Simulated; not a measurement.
# Ag4Hg2S4, a composed functional: a self-consistent calculation at fixed positions

Program: an electronic-structure code (development build), plane waves with its own PAW datasets. The cell is a slab in vacuum. It was generated, and needn't be a real material.

## Input

Lengths are in Å, energies in eV and positions fractional. Keys for the starting density, mixing and convergence are left out.

```yaml
crystal:
  lattice:
    - [4.12669, 0.0, 0.0]
    - [-0.12232, -7.99975, 0.0]
    - [0.0, 0.0, 17.29628]
  atoms:
    - { symbol: Ag, position: [0.753531, 0.159764, 0.313027] }
    - { symbol: Ag, position: [0.870222, 0.661105, 0.191432] }
    - { symbol: Ag, position: [0.647042, 0.845827, 0.018402] }
    - { symbol: Ag, position: [0.52058, 0.348242, 0.128907] }
    - { symbol: Hg, position: [0.162547, 0.027403, 0.169032] }
    - { symbol: Hg, position: [0.486059, 0.521669, 0.348352] }
    - { symbol: S, position: [0.108598, 0.40481, 0.247269] }
    - { symbol: S, position: [0.53666, 0.913484, 0.262659] }
    - { symbol: S, position: [0.292256, 0.653349, 0.084148] }
    - { symbol: S, position: [0.903571, 0.146007, 0.06553] }
kpoints:
  mp_grid: { grid: [4, 3, 1], shift: [0.0, 0.5, 0.0] }
magnetization:
  spin_polarized: false
scf:
  occupations: { method: fermi_dirac }
  lower_state_search: "off"
hamiltonian:
  pseudopotentials: { kind: paw }
  xc: { exchange: slater, correlation: vwn5 }
basis:
  ecutwfc: 420
```

## Result

- Free energy: -60355.8734 eV per cell, -6035.5873 eV per atom (its zero depends on the PAW datasets)
- Energy extrapolated to zero smearing: -60355.7666 eV per cell
- Valence electrons: 140
- k-points at the start of the run: 7
- Spin: not polarised

Electrons near each atom are the smooth valence density's integral over a sphere (radii in Å: Ag 1.40, Hg 1.40, S 1.32). The spheres may overlap, only waves up to 11 Å⁻¹ are summed, and the values aren't ionic charges.

| Atom | Electrons |
|---|---|
| Ag 1 | 17.99 |
| Ag 2 | 17.97 |
| Ag 3 | 17.89 |
| Ag 4 | 17.91 |
| Hg 5 | 18.68 |
| Hg 6 | 18.47 |
| S 7 | 5.17 |
| S 8 | 5.26 |
| S 9 | 5.13 |
| S 10 | 5.23 |

Long-wave Fourier components of the smooth valence density, as its integral over the cell times exp(-iG·r), in electrons:

| h k l | d, Å | Re | Im |
|---|---|---|---|
| 0 0 1 | 17.296 | 39.3 | -101 |
| 0 0 2 | 8.648 | -29.8 | -27.7 |
| 0 1 0 | 8.000 | 0.12 | -0.52 |
| 0 1 1 | 7.261 | 6.11 | 17.4 |
| 0 1 -1 | 7.261 | 23.8 | 6.89 |
| 0 1 2 | 5.872 | 11.7 | 4.04 |
| 0 1 -2 | 5.872 | 2.59 | 23.8 |
| 0 0 3 | 5.765 | 5.50 | -6.81 |
| 0 1 3 | 4.677 | -2.35 | 9.53 |
| 0 1 -3 | 4.677 | 4.94 | -5.50 |
| 0 0 4 | 4.324 | -14.0 | -9.76 |
| 1 0 0 | 4.126 | -19.3 | 22.4 |
| 1 0 1 | 4.014 | 11.2 | 11.8 |
| 1 0 -1 | 4.014 | -12.5 | -2.92 |

This state isn't known to be the ground state.
